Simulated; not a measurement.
# SeS5Tl4Sn2, a composed functional: a self-consistent calculation at fixed positions

Program: an electronic-structure code (development build), plane waves with its own PAW datasets. The cell is a crystal's, with a point defect. It was generated, and needn't be a real material.

## Input

Lengths are in Å, energies in eV and positions fractional. Keys for the starting density, mixing and convergence are left out.

```yaml
crystal:
  lattice:
    - [-0.131992, 3.799962, 0.019943]
    - [11.715434, -2.296524, -0.417078]
    - [0.786174, -0.056202, -7.285058]
  atoms:
    - { symbol: Se, position: [0.098922, 0.177182, 0.000686] }
    - { symbol: S, position: [0.910612, 0.800583, 0.000236] }
    - { symbol: Tl, position: [0.558412, 0.020536, 0.737221] }
    - { symbol: Tl, position: [0.483603, 0.000718, 0.252136] }
    - { symbol: Tl, position: [0.37143, 0.687407, 0.76834] }
    - { symbol: Tl, position: [0.639764, 0.331756, 0.245743] }
    - { symbol: Sn, position: [0.204906, 0.296162, 0.73841] }
    - { symbol: Sn, position: [0.828627, 0.700525, 0.262819] }
    - { symbol: S, position: [0.094364, 0.174598, 0.46915] }
    - { symbol: S, position: [0.881529, 0.844034, 0.555455] }
    - { symbol: S, position: [0.694613, 0.419055, 0.732188] }
    - { symbol: S, position: [0.306589, 0.565722, 0.275466] }
kpoints:
  mp_grid: { grid: [5, 2, 3], shift: [0.5, 0.0, 0.5] }
magnetization:
  spin_polarized: false
scf:
  occupations: { method: cold, width: 0.017 }
  lower_state_search: "off"
hamiltonian:
  pseudopotentials: { kind: paw }
  xc: { exchange: slater, correlation: lyp }
total_charge: -2
basis:
  ecutwfc: 420
```

## Result

- Free energy: -65378.9783 eV per cell, -5448.2482 eV per atom (its zero depends on the PAW datasets)
- Energy extrapolated to zero smearing: -65378.9782 eV per cell
- Valence electrons: 128
- k-points at the start of the run: 16
- Spin: not polarised

Electrons near each atom are the smooth valence density's integral over a sphere (radii in Å: Se 1.40, S 1.32, Tl 1.40, Sn 1.40). The spheres may overlap, only waves up to 11 Å⁻¹ are summed, and the values aren't ionic charges.

| Atom | Electrons |
|---|---|
| Se 1 | 15.30 |
| S 2 | 5.53 |
| Tl 3 | 11.24 |
| Tl 4 | 11.21 |
| Tl 5 | 11.27 |
| Tl 6 | 11.24 |
| Sn 7 | 12.90 |
| Sn 8 | 12.74 |
| S 9 | 5.23 |
| S 10 | 5.17 |
| S 11 | 5.54 |
| S 12 | 5.38 |

Long-wave Fourier components of the smooth valence density, as its integral over the cell times exp(-iG·r), in electrons:

| h k l | d, Å | Re | Im |
|---|---|---|---|
| 0 1 0 | 11.519 | 10.1 | -10.4 |
| 0 0 1 | 7.253 | 7.22 | 0.65 |
| 0 1 1 | 6.571 | 9.92 | -4.90 |
| 0 1 -1 | 5.780 | -3.29 | -8.89 |
| 0 2 0 | 5.759 | -22.8 | -8.96 |
| 0 2 1 | 4.857 | -12.5 | -11.8 |
| 0 2 -1 | 4.229 | -5.38 | -5.59 |
| 0 3 0 | 3.840 | 24.4 | -4.42 |
| 1 -1 0 | 3.784 | 11.2 | 3.68 |
| 1 0 0 | 3.703 | -3.98 | -3.09 |
| 0 0 2 | 3.627 | -35.9 | -0.20 |
| 0 3 1 | 3.611 | -7.50 | -2.05 |
| 0 1 2 | 3.608 | 8.64 | -9.64 |
| 1 -2 0 | 3.495 | -12.1 | 11.9 |

This state isn't known to be the ground state.
